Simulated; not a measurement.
# Sr4Cu4O8, PBE +U: a self-consistent calculation at fixed positions

Program: an electronic-structure code (development build), plane waves with its own PAW datasets. The cell matches entry 2002258 of the Crystallography Open Database, at 1.023 times its volume per atom.

## Input

Lengths are in Å, energies in eV and positions fractional. Keys for the starting density, mixing and convergence are left out.

```yaml
crystal:
  lattice:
    - [3.59173122, 0.0, 0.0]
    - [1.79586561, -8.22420811, -3.95040059]
    - [1.79586561, 8.22420811, -3.95040059]
  atoms:
    - { symbol: Sr, position: [0.125, 0.5436, 0.2064] }
    - { symbol: Sr, position: [0.625, 0.0436, 0.7064] }
    - { symbol: Sr, position: [0.375, 0.9564, 0.2936] }
    - { symbol: Sr, position: [0.875, 0.4564, 0.7936] }
    - { symbol: Cu, position: [0.125, 0.814, 0.936] }
    - { symbol: Cu, position: [0.625, 0.314, 0.436] }
    - { symbol: Cu, position: [0.375, 0.686, 0.564] }
    - { symbol: Cu, position: [0.875, 0.186, 0.064] }
    - { symbol: O, position: [0.125, 0.93, 0.82] }
    - { symbol: O, position: [0.625, 0.43, 0.32] }
    - { symbol: O, position: [0.375, 0.57, 0.68] }
    - { symbol: O, position: [0.875, 0.07, 0.18] }
    - { symbol: O, position: [0.125, 0.697, 0.053] }
    - { symbol: O, position: [0.625, 0.197, 0.553] }
    - { symbol: O, position: [0.375, 0.803, 0.447] }
    - { symbol: O, position: [0.875, 0.303, 0.947] }
kpoints:
  mp_grid: { grid: [6, 3, 3], shift: [0.0, 0.0, 0.0] }
magnetization:
  spin_polarized: true
scf:
  occupations: { method: fermi_dirac }
hamiltonian:
  pseudopotentials: { kind: paw }
  xc: pbe
  hubbard:
    projectors: all-electron-ortho-atomic
    sites: [{ species: Cu, l: d, u_eff: 6.37 }]
basis:
  ecutwfc: 420
```

## Result

- Free energy: -45219.9529 eV per cell, -2826.2471 eV per atom (its zero depends on the PAW datasets)
- Energy extrapolated to zero smearing: -45219.9525 eV per cell
- Valence electrons: 164
- k-points at the start of the run: 28 (the crystal's symmetry wasn't imposed)
- Spin: collinear
- Total spin moment of the cell: about 0.0 μB

Electrons near each atom are the smooth valence density's integral over a sphere (radii in Å: Sr 1.40, Cu 1.40, O 0.95). The spheres may overlap, only waves up to 11 Å⁻¹ are summed, and the values aren't ionic charges. The spin moments are the program's own, from other spheres that don't overlap.

| Atom | Electrons | Spin moment, μB |
|---|---|---|
| Sr 1 | 8.12 | 0.00 |
| Sr 2 | 8.12 | 0.00 |
| Sr 3 | 8.12 | 0.00 |
| Sr 4 | 8.12 | 0.00 |
| Cu 5 | 19.15 | -0.51 |
| Cu 6 | 19.15 | 0.51 |
| Cu 7 | 19.15 | -0.51 |
| Cu 8 | 19.15 | 0.51 |
| O 9 | 5.67 | -0.07 |
| O 10 | 5.67 | 0.07 |
| O 11 | 5.67 | -0.07 |
| O 12 | 5.67 | 0.07 |
| O 13 | 5.63 | -0.06 |
| O 14 | 5.63 | 0.06 |
| O 15 | 5.63 | -0.06 |
| O 16 | 5.63 | 0.06 |

Long-wave Fourier components of the smooth valence density, as its integral over the cell times exp(-iG·r), in electrons:

| h k l | d, Å | Re | Im |
|---|---|---|---|
| 0 1 -1 | 8.224 | 37.6 | 0.00 |
| 0 2 -2 | 4.112 | -10.2 | 0.00 |
| 0 0 2 | 3.561 | 26.9 | 0.00 |
| 0 2 0 | 3.561 | -26.8 | 0.00 |
| 1 0 1 | 3.509 | 73.4 | 0.00 |
| 1 1 0 | 3.509 | 73.4 | 0.00 |
| 1 2 -1 | 3.005 | 33.5 | 0.00 |
| 1 -1 2 | 3.005 | 33.5 | 0.00 |
| 0 1 -3 | 2.849 | 37.7 | 0.00 |
| 0 3 -1 | 2.849 | -37.7 | 0.00 |
| 0 3 -3 | 2.741 | -12.9 | 0.00 |
| 1 0 -1 | 2.623 | 43.3 | 0.00 |
| 1 1 2 | 2.623 | 43.3 | 0.00 |
| 1 2 1 | 2.623 | -43.3 | 0.00 |

This state isn't known to be the ground state.
